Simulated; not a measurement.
# SrF6Cr, a composed functional: a self-consistent calculation at fixed positions

Program: an electronic-structure code (development build), plane waves with its own PAW datasets. The cell is disordered. It was generated, and needn't be a real material.

## Input

Lengths are in Å, energies in eV and positions fractional. Keys for the starting density, mixing and convergence are left out.

```yaml
crystal:
  lattice:
    - [4.510497, -0.234623, -1.042958]
    - [0.407461, 5.215754, -0.637096]
    - [-0.171054, -0.357964, 4.837602]
  atoms:
    - { symbol: Sr, position: [0.578316, 0.241918, 0.022301] }
    - { symbol: F, position: [0.99842, 0.552356, 0.477905] }
    - { symbol: F, position: [0.637527, 0.749209, 0.441033] }
    - { symbol: F, position: [0.640756, 0.746246, 0.068853] }
    - { symbol: F, position: [0.273014, 0.847759, 0.585689] }
    - { symbol: F, position: [0.924136, 0.979527, 0.65815] }
    - { symbol: F, position: [0.269333, 0.158928, 0.435359] }
    - { symbol: Cr, position: [0.134696, 0.771194, 0.064063] }
kpoints:
  mp_grid: { grid: [4, 4, 4], shift: [0.5, 0.0, 0.0] }
magnetization:
  spin_polarized: false
scf:
  occupations: { method: cold, width: 0.2326 }
  lower_state_search: "off"
hamiltonian:
  pseudopotentials: { kind: paw }
  xc: { exchange: { rpw86: 0.6, pbe: 0.4 }, correlation: lyp }
basis:
  ecutwfc: 420
```

## Result

- Free energy: -11829.2674 eV per cell, -1478.6584 eV per atom (its zero depends on the PAW datasets)
- Energy extrapolated to zero smearing: -11829.2476 eV per cell
- Valence electrons: 66
- k-points at the start of the run: 32
- Spin: not polarised

Electrons near each atom are the smooth valence density's integral over a sphere (radii in Å: Sr 1.40, F 0.96, Cr 1.40). The spheres may overlap, only waves up to 11 Å⁻¹ are summed, and the values aren't ionic charges.

| Atom | Electrons |
|---|---|
| Sr 1 | 7.89 |
| F 2 | 6.58 |
| F 3 | 6.55 |
| F 4 | 6.68 |
| F 5 | 6.57 |
| F 6 | 6.60 |
| F 7 | 6.61 |
| Cr 8 | 12.53 |

Long-wave Fourier components of the smooth valence density, as its integral over the cell times exp(-iG·r), in electrons:

| h k l | d, Å | Re | Im |
|---|---|---|---|
| 0 1 0 | 5.168 | 9.24 | 20.1 |
| 0 0 1 | 4.609 | -4.26 | -5.14 |
| 1 0 0 | 4.482 | 3.73 | -5.19 |
| 0 1 -1 | 3.817 | -4.96 | -3.80 |
| 1 0 -1 | 3.709 | -5.13 | 0.12 |
| 1 1 0 | 3.390 | -0.08 | 1.26 |
| 1 -1 0 | 3.382 | -0.91 | -10.8 |
| 1 1 -1 | 3.262 | 15.2 | 3.01 |
| 0 1 1 | 3.156 | 0.91 | 7.64 |
| 1 0 1 | 2.874 | -5.51 | 7.73 |
| 1 -1 -1 | 2.815 | -2.37 | -4.44 |
| 1 -1 1 | 2.646 | -7.01 | -3.65 |
| 0 2 0 | 2.584 | -16.6 | -0.28 |
| 0 2 -1 | 2.461 | -8.92 | -6.63 |

This state isn't known to be the ground state.
